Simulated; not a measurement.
# N6B10, PBE: a self-consistent calculation at fixed positions

Program: an electronic-structure code (development build), plane waves with its own PAW datasets. The cell is a known structure type with other elements put in, then strained and with its atoms displaced. It was generated, and needn't be a real material.

## Input

Lengths are in Å, energies in eV and positions fractional. Keys for the starting density, mixing and convergence are left out.

```yaml
crystal:
  lattice:
    - [3.369937, 2.36924, 3.001001]
    - [-0.038842, -4.7169, 0.027087]
    - [2.241124, 0.05474, -6.106434]
  atoms:
    - { symbol: "N", position: [0.770507, 0.90441, 0.305764] }
    - { symbol: "N", position: [0.246371, 0.113948, 0.224219] }
    - { symbol: "N", position: [0.27529, 0.106335, 0.719647] }
    - { symbol: "N", position: [0.722893, 0.854706, 0.800167] }
    - { symbol: "N", position: [0.010379, 0.466191, 0.015973] }
    - { symbol: "N", position: [0.988372, 0.504104, 0.512705] }
    - { symbol: B, position: [0.344836, 0.831508, 0.152154] }
    - { symbol: B, position: [0.604519, 0.495209, 0.327209] }
    - { symbol: B, position: [0.624548, 0.169752, 0.856936] }
    - { symbol: B, position: [0.366196, 0.503067, 0.665013] }
    - { symbol: B, position: [0.124243, 0.207722, 0.922734] }
    - { symbol: B, position: [0.838712, 0.055388, 0.56957] }
    - { symbol: B, position: [0.82765, 0.737072, 0.060176] }
    - { symbol: B, position: [0.160901, 0.913277, 0.399321] }
    - { symbol: B, position: [0.018063, 0.721853, 0.766298] }
    - { symbol: B, position: [0.028623, 0.338663, 0.265156] }
kpoints:
  mp_grid: { grid: [4, 5, 3], shift: [0.0, 0.0, 0.0] }
magnetization:
  spin_polarized: false
scf:
  occupations: { method: fermi_dirac }
  lower_state_search: "off"
hamiltonian:
  pseudopotentials: { kind: paw }
  xc: pbe
basis:
  ecutwfc: 420
```

## Result

- Free energy: -3835.4136 eV per cell, -239.7134 eV per atom (its zero depends on the PAW datasets)
- Energy extrapolated to zero smearing: -3835.3276 eV per cell
- Valence electrons: 60
- k-points at the start of the run: 31
- Spin: not polarised

Electrons near each atom are the smooth valence density's integral over a sphere (radii in Å: N 1.02, B 1.15). The spheres may overlap, only waves up to 11 Å⁻¹ are summed, and the values aren't ionic charges.

| Atom | Electrons |
|---|---|
| N 1 | 4.98 |
| N 2 | 5.11 |
| N 3 | 5.01 |
| N 4 | 4.96 |
| N 5 | 5.04 |
| N 6 | 4.79 |
| B 7 | 2.79 |
| B 8 | 2.64 |
| B 9 | 2.95 |
| B 10 | 2.69 |
| B 11 | 2.80 |
| B 12 | 2.71 |
| B 13 | 2.70 |
| B 14 | 3.07 |
| B 15 | 2.67 |
| B 16 | 2.70 |

Long-wave Fourier components of the smooth valence density, as its integral over the cell times exp(-iG·r), in electrons:

| h k l | d, Å | Re | Im |
|---|---|---|---|
| 0 0 1 | 6.038 | 0.46 | -0.43 |
| 1 0 -1 | 4.259 | 0.64 | 1.45 |
| 1 0 0 | 4.184 | 9.89 | -0.77 |
| 1 -1 0 | 4.129 | 3.41 | -0.18 |
| 0 1 0 | 4.088 | 4.36 | 0.23 |
| 0 1 -1 | 3.749 | -0.31 | -0.56 |
| 1 -1 -1 | 3.708 | -0.52 | 0.85 |
| 1 -1 1 | 3.172 | -0.71 | 0.23 |
| 0 1 1 | 3.110 | 0.11 | -0.43 |
| 1 0 -2 | 3.043 | 13.3 | 2.62 |
| 0 0 2 | 3.019 | -6.35 | 1.51 |
| 1 0 1 | 2.962 | -0.62 | -1.64 |
| 0 1 -2 | 2.698 | -9.54 | -2.76 |
| 1 -1 -2 | 2.656 | -8.42 | -0.48 |

This state isn't known to be the ground state.
